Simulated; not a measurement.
# In5YbRh, a composed functional +U: a self-consistent calculation at fixed positions

Program: an electronic-structure code (development build), plane waves with its own PAW datasets. The cell is strained, with displaced atoms. It was generated, and needn't be a real material.

## Input

Lengths are in Å, energies in eV and positions fractional. Keys for the starting density, mixing and convergence are left out.

```yaml
crystal:
  lattice:
    - [4.603014, 0.08114, 0.037781]
    - [0.08114, 4.539148, 0.084104]
    - [0.061187, 0.136207, 7.24786]
  atoms:
    - { symbol: In, position: [0.493015, 0.486987, 0.994393] }
    - { symbol: Yb, position: [0.978462, 0.017046, 0.991451] }
    - { symbol: Rh, position: [0.004968, 0.993872, 0.498338] }
    - { symbol: In, position: [0.499455, 0.00942, 0.300171] }
    - { symbol: In, position: [0.995384, 0.503439, 0.310904] }
    - { symbol: In, position: [0.507507, 0.008792, 0.679285] }
    - { symbol: In, position: [0.00738, 0.484832, 0.697073] }
kpoints:
  mp_grid: { grid: [4, 4, 3], shift: [0.5, 0.5, 0.5] }
magnetization:
  spin_polarized: false
scf:
  occupations: { method: cold, width: 0.0593 }
hamiltonian:
  pseudopotentials: { kind: paw }
  xc:
    exchange: { pbe: { weight: 1.0, kappa: 0.615, mu: 0.1433 } }
    correlation: pbe
  hubbard:
    projectors: all-electron-ortho-atomic
    sites: [{ species: Yb, l: f, u_eff: 2.03 }]
basis:
  ecutwfc: 420
```

## Result

- Free energy: -47689.9985 eV per cell, -6812.8569 eV per atom (its zero depends on the PAW datasets)
- Energy extrapolated to zero smearing: -47689.9992 eV per cell
- Valence electrons: 106
- k-points at the start of the run: 24
- Spin: not polarised

Electrons near each atom are the smooth valence density's integral over a sphere (radii in Å: In 1.40, Yb 1.40, Rh 1.40). The spheres may overlap, only waves up to 11 Å⁻¹ are summed, and the values aren't ionic charges.

| Atom | Electrons |
|---|---|
| In 1 | 11.53 |
| Yb 2 | 22.17 |
| Rh 3 | 16.51 |
| In 4 | 11.60 |
| In 5 | 11.60 |
| In 6 | 11.62 |
| In 7 | 11.63 |

Eigenvalues of the Hubbard occupation matrices (for one spin):

- Yb 2 4f: 0.97 0.98 0.98 0.99 0.99 0.99 0.99

Long-wave Fourier components of the smooth valence density, as its integral over the cell times exp(-iG·r), in electrons:

| h k l | d, Å | Re | Im |
|---|---|---|---|
| 0 0 1 | 7.243 | 1.40 | 1.09 |
| 1 0 0 | 4.600 | 23.7 | 2.10 |
| 0 1 0 | 4.535 | 23.7 | -4.28 |
| 1 0 1 | 3.911 | -3.04 | 3.57 |
| 0 1 1 | 3.909 | -2.69 | -2.70 |
| 1 0 -1 | 3.856 | -3.18 | 1.25 |
| 0 1 -1 | 3.781 | -4.73 | -2.63 |
| 0 0 2 | 3.622 | 13.4 | 1.86 |
| 1 1 0 | 3.288 | 4.39 | 2.41 |
| 1 -1 0 | 3.174 | 3.97 | 3.17 |
| 1 1 1 | 3.037 | 24.1 | 2.33 |
| 1 1 -1 | 2.952 | 23.7 | -0.28 |
| 1 -1 -1 | 2.924 | 25.1 | 3.04 |
| 1 -1 1 | 2.892 | 21.0 | 5.53 |

This state isn't known to be the ground state.
